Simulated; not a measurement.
# Ni2O4Ag4, r2SCAN: a self-consistent calculation at fixed positions

Program: an electronic-structure code (development build), plane waves with its own PAW datasets. The cell matches entry 1509682 of the Crystallography Open Database, at 1.049 times its volume per atom.

## Input

Lengths are in Å, energies in eV and positions fractional. Keys for the starting density, mixing and convergence are left out.

```yaml
crystal:
  lattice:
    - [2.56507, 1.48093063, 0.0]
    - [5.13014, -2.96186125, 0.0]
    - [1.71005344, 0.0, -8.15992826]
  atoms:
    - { symbol: Ni, position: [0.0, 0.0, 0.0] }
    - { symbol: Ni, position: [0.0, 0.5, 0.0] }
    - { symbol: O, position: [0.3894, 0.1947, 0.8733] }
    - { symbol: O, position: [0.3894, 0.6947, 0.8733] }
    - { symbol: O, position: [0.6106, 0.3053, 0.1267] }
    - { symbol: O, position: [0.6106, 0.8053, 0.1267] }
    - { symbol: Ag, position: [0.7911, 0.39555, 0.64113] }
    - { symbol: Ag, position: [0.7911, 0.89555, 0.64113] }
    - { symbol: Ag, position: [0.2089, 0.10445, 0.35887] }
    - { symbol: Ag, position: [0.2089, 0.60445, 0.35887] }
kpoints:
  mp_grid: { grid: [7, 4, 3], shift: [0.5, 0.0, 0.0] }
magnetization:
  spin_polarized: true
scf:
  occupations: { method: fermi_dirac }
hamiltonian:
  pseudopotentials: { kind: paw }
  xc: r2scan
basis:
  ecutwfc: 500
```

## Result

- Free energy: -44376.2717 eV per cell, -4437.6272 eV per atom (its zero depends on the PAW datasets)
- Energy extrapolated to zero smearing: -44376.2159 eV per cell
- Valence electrons: 136
- k-points at the start of the run: 43
- Spin: collinear
- Total spin moment of the cell: about 1.9 μB

Electrons near each atom are the smooth valence density's integral over a sphere (radii in Å: Ni 1.38, O 0.95, Ag 1.40). The spheres may overlap, only waves up to 11 Å⁻¹ are summed, and the values aren't ionic charges. The spin moments are the program's own, from other spheres that don't overlap.

| Atom | Electrons | Spin moment, μB |
|---|---|---|
| Ni 1 | 18.08 | 1.00 |
| Ni 2 | 18.08 | 1.00 |
| O 3 | 5.63 | -0.03 |
| O 4 | 5.63 | -0.03 |
| O 5 | 5.63 | -0.03 |
| O 6 | 5.63 | -0.03 |
| Ag 7 | 18.00 | -0.01 |
| Ag 8 | 18.00 | -0.01 |
| Ag 9 | 18.00 | -0.01 |
| Ag 10 | 18.00 | -0.01 |

Long-wave Fourier components of the smooth valence density, as the integral over the cell of the density times exp(-iG·r), in electrons:

| h k l | d, Å | Re | Im |
|---|---|---|---|
| 0 0 1 | 8.160 | 5.37 | 0.00 |
| 0 0 2 | 4.080 | 17.9 | 0.00 |
| 0 0 3 | 2.720 | 54.8 | 0.00 |
| 1 2 1 | 2.551 | 23.0 | 0.00 |
| 1 0 0 | 2.551 | 24.0 | 0.00 |
| 0 2 0 | 2.551 | 24.0 | 0.00 |
| 1 2 0 | 2.510 | -10.6 | 0.00 |
| 1 0 1 | 2.510 | -16.4 | 0.00 |
| 0 2 1 | 2.510 | -16.4 | 0.00 |
| 1 2 2 | 2.366 | 36.2 | 0.00 |
| 1 0 -1 | 2.366 | 33.1 | 0.00 |
| 0 2 -1 | 2.366 | 33.1 | 0.00 |
| 1 2 -1 | 2.272 | 71.4 | 0.00 |
| 1 0 2 | 2.272 | 67.6 | 0.00 |

This state isn't known to be the ground state.
